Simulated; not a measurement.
# Ga4Cu2, PBE: a self-consistent calculation at fixed positions

Program: an electronic-structure code (development build), plane waves with its own PAW datasets. The cell is strained, with displaced atoms. It was generated, and needn't be a real material.

## Input

Lengths are in Å, energies in eV and positions fractional. Keys for the starting density, mixing and convergence are left out.

```yaml
crystal:
  lattice:
    - [5.543632, -0.02276, 0.002674]
    - [-0.01138, 2.790852, -0.010632]
    - [2.774575, -0.033316, 5.657832]
  atoms:
    - { symbol: Ga, position: [0.093439, 0.495061, 0.294274] }
    - { symbol: Ga, position: [0.598551, 0.516453, 0.306147] }
    - { symbol: Ga, position: [0.390405, 0.505585, 0.721281] }
    - { symbol: Ga, position: [0.918133, 0.473098, 0.688812] }
    - { symbol: Cu, position: [0.008929, 0.985362, 0.007605] }
    - { symbol: Cu, position: [0.516211, 0.99162, 0.981783] }
kpoints:
  mp_grid: { grid: [4, 6, 3], shift: [0.5, 0.5, 0.0] }
magnetization:
  spin_polarized: false
scf:
  occupations: { method: fermi_dirac }
  lower_state_search: "off"
hamiltonian:
  pseudopotentials: { kind: paw }
  xc: pbe
basis:
  ecutwfc: 420
```

## Result

- Free energy: -28382.2566 eV per cell, -4730.3761 eV per atom (its zero depends on the PAW datasets)
- Energy extrapolated to zero smearing: -28382.2246 eV per cell
- Valence electrons: 90
- k-points at the start of the run: 36
- Spin: not polarised

Electrons near each atom are the smooth valence density's integral over a sphere (radii in Å: Ga 1.40, Cu 1.40). The spheres may overlap, only waves up to 11 Å⁻¹ are summed, and the values aren't ionic charges.

| Atom | Electrons |
|---|---|
| Ga 1 | 12.30 |
| Ga 2 | 12.19 |
| Ga 3 | 12.32 |
| Ga 4 | 12.27 |
| Cu 5 | 18.82 |
| Cu 6 | 18.76 |

Long-wave Fourier components of the smooth valence density, as its integral over the cell times exp(-iG·r), in electrons:

| h k l | d, Å | Re | Im |
|---|---|---|---|
| 0 0 1 | 5.656 | 21.2 | 1.29 |
| 1 0 1 | 4.980 | 0.42 | -3.20 |
| 1 0 0 | 4.976 | 1.35 | -0.53 |
| 1 0 2 | 3.119 | 0.36 | -5.53 |
| 1 0 -1 | 3.117 | -2.59 | 1.88 |
| 0 0 2 | 2.828 | -0.69 | 3.00 |
| 0 1 0 | 2.791 | -6.67 | 1.51 |
| 2 0 1 | 2.772 | -6.74 | -2.87 |
| 0 1 -1 | 2.510 | 34.4 | 1.30 |
| 0 1 1 | 2.495 | 37.3 | 3.01 |
| 2 0 2 | 2.490 | 33.6 | -2.74 |
| 2 0 0 | 2.488 | 37.6 | -4.40 |
| 1 -1 1 | 2.446 | -1.06 | -3.23 |
| 1 -1 0 | 2.438 | -1.09 | 3.37 |

This state isn't known to be the ground state.
